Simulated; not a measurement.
# HSnGaCa, a composed functional: a self-consistent calculation at fixed positions

Program: an electronic-structure code (development build), plane waves with its own PAW datasets. The cell is strained, with displaced atoms. It was generated, and needn't be a real material.

## Input

Lengths are in Å, energies in eV and positions fractional. Keys for the starting density, mixing and convergence are left out.

```yaml
crystal:
  lattice:
    - [2.201508, 3.814528, 0.006529]
    - [-2.206317, 3.817304, -0.007071]
    - [0.015407, -0.000354, 5.005208]
  atoms:
    - { symbol: H, position: [0.608507, 0.735807, 0.970671] }
    - { symbol: Sn, position: [0.276553, 0.38473, 0.400286] }
    - { symbol: Ga, position: [0.671785, 0.627726, 0.629092] }
    - { symbol: Ca, position: [0.014406, 0.989094, 0.01503] }
kpoints:
  mp_grid: { grid: [5, 5, 4], shift: [0.5, 0.0, 0.5] }
magnetization:
  spin_polarized: false
scf:
  occupations: { method: methfessel_paxton, width: 0.035 }
  lower_state_search: "off"
hamiltonian:
  pseudopotentials: { kind: paw }
  xc:
    exchange: { pbe: { weight: 1.0, kappa: 1.087, mu: 0.2463 } }
    correlation: { pbe: { weight: 1.0, beta: 0.041 } }
basis:
  ecutwfc: 420
```

## Result

- Free energy: -11718.3966 eV per cell, -2929.5992 eV per atom (its zero depends on the PAW datasets)
- Energy extrapolated to zero smearing: -11718.3967 eV per cell
- Valence electrons: 38
- k-points at the start of the run: 50
- Spin: not polarised

Electrons near each atom are the smooth valence density's integral over a sphere (radii in Å: H 0.66, Sn 1.40, Ga 1.40, Ca 1.40). The spheres may overlap, only waves up to 11 Å⁻¹ are summed, and the values aren't ionic charges.

| Atom | Electrons |
|---|---|
| H 1 | 0.66 |
| Sn 2 | 12.40 |
| Ga 3 | 12.11 |
| Ca 4 | 8.43 |

Long-wave Fourier components of the smooth valence density, as its integral over the cell times exp(-iG·r), in electrons:

| h k l | d, Å | Re | Im |
|---|---|---|---|
| 0 0 1 | 5.005 | -8.34 | 0.92 |
| 0 1 0 | 3.819 | -7.89 | 2.13 |
| 1 1 0 | 3.816 | -2.18 | -2.19 |
| 1 0 0 | 3.815 | -0.50 | -0.84 |
| 0 1 -1 | 3.044 | 23.0 | 2.51 |
| 1 0 1 | 3.042 | -1.68 | -2.02 |
| 1 1 -1 | 3.035 | 0.13 | -0.32 |
| 1 1 1 | 3.034 | 21.2 | -0.42 |
| 0 1 1 | 3.028 | 6.85 | -0.53 |
| 1 0 -1 | 3.026 | 19.8 | 3.87 |
| 0 0 2 | 2.503 | 6.99 | -2.38 |
| 1 2 0 | 2.204 | 16.9 | 1.55 |
| 1 -1 0 | 2.204 | 16.1 | 1.39 |
| 2 1 0 | 2.202 | 17.3 | 3.26 |

This state isn't known to be the ground state.
